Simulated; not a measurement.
# CeB6, PBE: a self-consistent calculation at fixed positions

Program: an electronic-structure code (development build), plane waves with its own PAW datasets. The cell matches entry 2103134 of the Crystallography Open Database, at 0.989 times its volume per atom.

## Input

Lengths are in Å, energies in eV and positions fractional. Keys for the starting density, mixing and convergence are left out.

```yaml
crystal:
  lattice:
    - [4.12344003, 0.0, 0.0]
    - [0.0, 4.12344003, 0.0]
    - [0.0, 0.0, 4.12344003]
  atoms:
    - { symbol: Ce, position: [0.5, 0.5, 0.5] }
    - { symbol: B, position: [0.0, 0.0, 0.2972] }
    - { symbol: B, position: [0.0, 0.0, 0.7028] }
    - { symbol: B, position: [0.2972, 0.0, 0.0] }
    - { symbol: B, position: [0.7028, 0.0, 0.0] }
    - { symbol: B, position: [0.0, 0.2972, 0.0] }
    - { symbol: B, position: [0.0, 0.7028, 0.0] }
kpoints:
  mp_grid: { grid: [5, 5, 5], shift: [0.5, 0.5, 0.5] }
magnetization:
  spin_polarized: true
scf:
  occupations: { method: cold, width: 0.1066 }
hamiltonian:
  pseudopotentials: { kind: paw }
  xc: pbe
basis:
  ecutwfc: 420
```

## Result

- Free energy: -7514.6165 eV per cell, -1073.5166 eV per atom (its zero depends on the PAW datasets)
- Energy extrapolated to zero smearing: -7514.6139 eV per cell
- Valence electrons: 30
- k-points at the start of the run: 10
- Spin: collinear
- Total spin moment of the cell: about 0.8 μB

Electrons near each atom are the smooth valence density's integral over a sphere (radii in Å: Ce 1.40, B 1.15). The spheres may overlap, only waves up to 11 Å⁻¹ are summed, and the values aren't ionic charges. The spin moments are the program's own, from other spheres that don't overlap.

| Atom | Electrons | Spin moment, μB |
|---|---|---|
| Ce 1 | 9.29 | 0.63 |
| B 2 | 3.66 | 0.00 |
| B 3 | 3.66 | 0.00 |
| B 4 | 3.66 | 0.00 |
| B 5 | 3.66 | 0.00 |
| B 6 | 3.66 | 0.00 |
| B 7 | 3.66 | 0.00 |

Long-wave Fourier components of the smooth valence density, as its integral over the cell times exp(-iG·r), in electrons:

| h k l | d, Å | Re | Im |
|---|---|---|---|
| 0 1 1 | 2.916 | 5.45 | 0.00 |
| 0 1 -1 | 2.916 | 5.45 | 0.00 |
| 1 0 1 | 2.916 | 5.45 | 0.00 |
| 1 0 -1 | 2.916 | 5.45 | 0.00 |
| 1 1 0 | 2.916 | 5.45 | 0.00 |
| 1 -1 0 | 2.916 | 5.45 | 0.00 |
| 1 1 1 | 2.381 | -4.49 | 0.00 |
| 1 1 -1 | 2.381 | -4.49 | 0.00 |
| 1 -1 1 | 2.381 | -4.49 | 0.00 |
| 1 -1 -1 | 2.381 | -4.49 | 0.00 |
| 0 0 2 | 2.062 | 3.23 | 0.00 |
| 0 2 0 | 2.062 | 3.23 | 0.00 |
| 2 0 0 | 2.062 | 3.23 | 0.00 |
| 0 1 2 | 1.844 | -1.08 | 0.00 |

This state isn't known to be the ground state. An open f shell has many self-consistent states, and a run often ends in a higher one.
